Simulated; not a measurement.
# IrSr, r2SCAN: a self-consistent calculation at fixed positions

Program: an electronic-structure code (development build), plane waves with its own PAW datasets. The cell is a known structure type with other elements put in, then strained and with its atoms displaced. It was generated, and needn't be a real material.

## Input

Lengths are in Å, energies in eV and positions fractional. Keys for the starting density, mixing and convergence are left out.

```yaml
crystal:
  lattice:
    - [3.577388, -0.023624, -0.031282]
    - [-0.023624, 3.433263, -0.032515]
    - [-0.031282, -0.032515, 3.628794]
  atoms:
    - { symbol: Ir, position: [0.047164, 0.991401, 0.042114] }
    - { symbol: Sr, position: [0.464065, 0.488025, 0.469173] }
kpoints:
  mp_grid: { grid: [5, 5, 5], shift: [0.5, 0.0, 0.5] }
magnetization:
  spin_polarized: false
scf:
  occupations: { method: fermi_dirac }
  lower_state_search: "off"
hamiltonian:
  pseudopotentials: { kind: paw }
  xc: r2scan
basis:
  ecutwfc: 500
```

## Result

- Free energy: -15502.9045 eV per cell, -7751.4522 eV per atom (its zero depends on the PAW datasets)
- Energy extrapolated to zero smearing: -15502.8774 eV per cell
- Valence electrons: 27
- k-points at the start of the run: 63
- Spin: not polarised

Electrons near each atom are the smooth valence density's integral over a sphere (radii in Å: Ir 1.40, Sr 1.40). The spheres may overlap, only waves up to 11 Å⁻¹ are summed, and the values aren't ionic charges.

| Atom | Electrons |
|---|---|
| Ir 1 | 15.90 |
| Sr 2 | 8.32 |

Long-wave Fourier components of the smooth valence density, as its integral over the cell times exp(-iG·r), in electrons:

| h k l | d, Å | Re | Im |
|---|---|---|---|
| 0 0 1 | 3.628 | 5.80 | -4.20 |
| 1 0 0 | 3.577 | 5.68 | -4.69 |
| 0 1 0 | 3.433 | 5.88 | 0.20 |
| 1 0 -1 | 2.570 | 12.2 | -0.15 |
| 1 0 1 | 2.525 | 10.3 | -2.93 |
| 0 1 -1 | 2.517 | 11.4 | 2.16 |
| 1 -1 0 | 2.494 | 11.1 | -2.27 |
| 0 1 1 | 2.471 | 11.2 | -0.77 |
| 1 1 0 | 2.460 | 11.0 | -0.90 |
| 1 1 -1 | 2.060 | 3.52 | -0.13 |
| 1 -1 1 | 2.056 | 2.51 | -4.30 |
| 1 -1 -1 | 2.054 | 3.47 | -0.41 |
| 1 1 1 | 2.012 | 2.90 | -3.92 |
| 0 0 2 | 1.814 | 5.62 | -1.71 |

This state isn't known to be the ground state.
